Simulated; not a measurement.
# CdGe, PBEsol with spin-orbit coupling: a self-consistent calculation at fixed positions

Program: an electronic-structure code (development build), plane waves with its own PAW datasets. The cell is a known structure type with other elements put in, at an estimated volume, with no exact symmetry. It was generated, and needn't be a real material.

## Input

Lengths are in Å, energies in eV and positions fractional. Keys for the starting density, mixing and convergence are left out.

```yaml
crystal:
  lattice:
    - [-0.0621027, 2.811132, 2.84581904]
    - [2.84336369, -0.07388291, 2.85759824]
    - [2.81330032, 2.79284986, -0.04382055]
  atoms:
    - { symbol: Cd, position: [0.044448, 0.996548, 0.001616] }
    - { symbol: Ge, position: [0.236045, 0.300097, 0.249282] }
kpoints:
  mp_grid: { grid: [5, 5, 6], shift: [0.0, 0.0, 0.0] }
magnetization:
  noncollinear: true
  spin_orbit: true
scf:
  occupations: { method: fermi_dirac }
hamiltonian:
  pseudopotentials: { kind: paw_fr }
  xc: pbesol
basis:
  ecutwfc: 420
```

## Result

- Free energy: -12438.7227 eV per cell, -6219.3614 eV per atom (its zero depends on the PAW datasets)
- Energy extrapolated to zero smearing: -12438.7003 eV per cell
- Valence electrons: 34
- k-points at the start of the run: 76
- Spin: spinor wavefunctions, with every site's spin moment under 0.01 μB

Electrons near each atom are the smooth valence density's integral over a sphere (radii in Å: Cd 1.40, Ge 1.40). The spheres may overlap, only waves up to 11 Å⁻¹ are summed, and the values aren't ionic charges.

| Atom | Electrons |
|---|---|
| Cd 1 | 19.08 |
| Ge 2 | 13.05 |

Long-wave Fourier components of the smooth valence density, as its integral over the cell times exp(-iG·r), in electrons:

| h k l | d, Å | Re | Im |
|---|---|---|---|
| 0 1 0 | 3.344 | 11.2 | -9.36 |
| 1 0 0 | 3.325 | 14.6 | -14.1 |
| 0 0 1 | 3.296 | 14.3 | -10.3 |
| 1 1 1 | 3.230 | 15.8 | 6.05 |
| 1 1 0 | 2.873 | 3.42 | -1.21 |
| 0 1 1 | 2.858 | 4.04 | 3.01 |
| 1 0 1 | 2.837 | 3.07 | -4.55 |
| 1 -1 0 | 2.047 | 15.9 | 0.11 |
| 0 1 -1 | 2.039 | 16.4 | -2.01 |
| 1 0 -1 | 2.038 | 16.5 | -1.89 |
| 1 2 1 | 2.015 | 15.2 | -5.99 |
| 2 1 1 | 1.999 | 15.1 | -5.76 |
| 1 1 2 | 1.982 | 15.8 | -4.06 |
| 1 -1 -1 | 1.741 | 4.70 | 3.78 |

This state isn't known to be the ground state.
